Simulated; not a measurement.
# Ca4Si6Ag2, PBE: a self-consistent calculation at fixed positions

Program: an electronic-structure code (development build), plane waves with its own PAW datasets. The cell is disordered. It was generated, and needn't be a real material.

## Input

Lengths are in Å, energies in eV and positions fractional. Keys for the starting density, mixing and convergence are left out.

```yaml
crystal:
  lattice:
    - [7.347063, 0.660582, 0.670273]
    - [2.369471, 6.987459, -1.094812]
    - [0.55111, 0.283125, 5.867278]
  atoms:
    - { symbol: Ca, position: [0.067251, 0.428949, 0.051943] }
    - { symbol: Ca, position: [0.833324, 0.601625, 0.622556] }
    - { symbol: Ca, position: [0.423433, 0.088184, 0.604116] }
    - { symbol: Ca, position: [0.561373, 0.593639, 0.144776] }
    - { symbol: Si, position: [0.015991, 0.16808, 0.542214] }
    - { symbol: Si, position: [0.827803, 0.990691, 0.75942] }
    - { symbol: Si, position: [0.565505, 0.982744, 0.093569] }
    - { symbol: Si, position: [0.230268, 0.997631, 0.035826] }
    - { symbol: Si, position: [0.629361, 0.338913, 0.701863] }
    - { symbol: Si, position: [0.334577, 0.737114, 0.649769] }
    - { symbol: Ag, position: [0.090627, 0.794693, 0.337823] }
    - { symbol: Ag, position: [0.815756, 0.154583, 0.197466] }
kpoints:
  mp_grid: { grid: [3, 3, 3], shift: [0.0, 0.0, 0.0] }
magnetization:
  spin_polarized: false
scf:
  occupations: { method: fermi_dirac }
  lower_state_search: "off"
hamiltonian:
  pseudopotentials: { kind: paw }
  xc: pbe
basis:
  ecutwfc: 420
```

## Result

- Free energy: -26261.7216 eV per cell, -2188.4768 eV per atom (its zero depends on the PAW datasets)
- Energy extrapolated to zero smearing: -26261.6038 eV per cell
- Valence electrons: 102
- k-points at the start of the run: 14
- Spin: not polarised

Electrons near each atom are the smooth valence density's integral over a sphere (radii in Å: Ca 1.40, Si 1.40, Ag 1.40). The spheres may overlap, only waves up to 11 Å⁻¹ are summed, and the values aren't ionic charges.

| Atom | Electrons |
|---|---|
| Ca 1 | 8.40 |
| Ca 2 | 8.52 |
| Ca 3 | 8.54 |
| Ca 4 | 8.48 |
| Si 5 | 3.16 |
| Si 6 | 3.25 |
| Si 7 | 3.16 |
| Si 8 | 3.15 |
| Si 9 | 3.17 |
| Si 10 | 2.96 |
| Ag 11 | 18.09 |
| Ag 12 | 18.04 |

Long-wave Fourier components of the smooth valence density, as its integral over the cell times exp(-iG·r), in electrons:

| h k l | d, Å | Re | Im |
|---|---|---|---|
| 0 1 0 | 6.796 | 9.29 | 2.38 |
| 1 0 0 | 6.647 | 16.4 | 9.89 |
| 1 1 0 | 6.170 | 15.6 | 1.79 |
| 0 0 1 | 5.723 | -3.00 | -22.2 |
| 1 0 1 | 4.944 | 0.37 | -9.71 |
| 0 1 -1 | 4.765 | -9.24 | -5.36 |
| 1 1 1 | 4.357 | 8.14 | -33.9 |
| 0 1 1 | 4.072 | -3.67 | -16.6 |
| 1 1 -1 | 4.052 | -5.97 | 21.9 |
| 1 -1 0 | 4.006 | -14.0 | -6.31 |
| 1 0 -1 | 3.910 | -5.58 | 19.7 |
| 1 -1 1 | 3.715 | 10.4 | 29.4 |
| 1 2 0 | 3.696 | 8.63 | 13.5 |
| 2 1 0 | 3.624 | 11.6 | 19.2 |

This state isn't known to be the ground state.
